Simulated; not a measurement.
# Mg2Sb2Ba, a composed functional: a self-consistent calculation at fixed positions

Program: an electronic-structure code (development build), plane waves with its own PAW datasets. The cell is strained, with displaced atoms. It was generated, and needn't be a real material.

## Input

Lengths are in Å, energies in eV and positions fractional. Keys for the starting density, mixing and convergence are left out.

```yaml
crystal:
  lattice:
    - [2.393064, 3.990049, 0.041161]
    - [-2.426232, 4.009199, 0.114693]
    - [-0.124865, 0.1528, 8.459967]
  atoms:
    - { symbol: Mg, position: [0.324239, 0.334492, 0.616828] }
    - { symbol: Mg, position: [0.681458, 0.652628, 0.375176] }
    - { symbol: Sb, position: [0.329313, 0.328028, 0.275109] }
    - { symbol: Sb, position: [0.670515, 0.66923, 0.725315] }
    - { symbol: Ba, position: [0.990657, 0.011274, 0.997518] }
kpoints:
  mp_grid: { grid: [5, 4, 2], shift: [0.0, 0.0, 0.0] }
magnetization:
  spin_polarized: false
scf:
  occupations: { method: fermi_dirac, width: 0.0445 }
  lower_state_search: "off"
hamiltonian:
  pseudopotentials: { kind: paw }
  xc: { exchange: r2scan, correlation: pbe }
basis:
  ecutwfc: 500
```

## Result

- Free energy: -22819.2209 eV per cell, -4563.8442 eV per atom (its zero depends on the PAW datasets)
- Energy extrapolated to zero smearing: -22819.2209 eV per cell
- Valence electrons: 60
- k-points at the start of the run: 22
- Spin: not polarised

Electrons near each atom are the smooth valence density's integral over a sphere (radii in Å: Mg 1.40, Sb 1.40, Ba 1.40). The spheres may overlap, only waves up to 11 Å⁻¹ are summed, and the values aren't ionic charges.

| Atom | Electrons |
|---|---|
| Mg 1 | 8.83 |
| Mg 2 | 8.84 |
| Sb 3 | 13.27 |
| Sb 4 | 13.25 |
| Ba 5 | 7.33 |

Long-wave Fourier components of the smooth valence density, as its integral over the cell times exp(-iG·r), in electrons:

| h k l | d, Å | Re | Im |
|---|---|---|---|
| 0 0 1 | 8.453 | -9.52 | -0.20 |
| 0 0 2 | 4.226 | -15.4 | 0.27 |
| 0 1 0 | 4.140 | -14.1 | -0.82 |
| 1 0 0 | 4.113 | -12.3 | 0.43 |
| 1 1 0 | 3.998 | -15.0 | -0.35 |
| 0 1 1 | 3.786 | 2.88 | 0.60 |
| 1 0 -1 | 3.708 | 19.8 | 0.44 |
| 1 0 1 | 3.689 | 2.36 | 0.47 |
| 1 1 1 | 3.667 | 20.5 | 0.01 |
| 0 1 -1 | 3.654 | 21.3 | -0.24 |
| 1 1 -1 | 3.563 | 3.85 | -0.33 |
| 0 1 2 | 3.026 | 4.23 | -1.18 |
| 1 1 2 | 2.960 | 19.4 | 0.93 |
| 1 0 -2 | 2.957 | 18.9 | -0.74 |

This state isn't known to be the ground state.
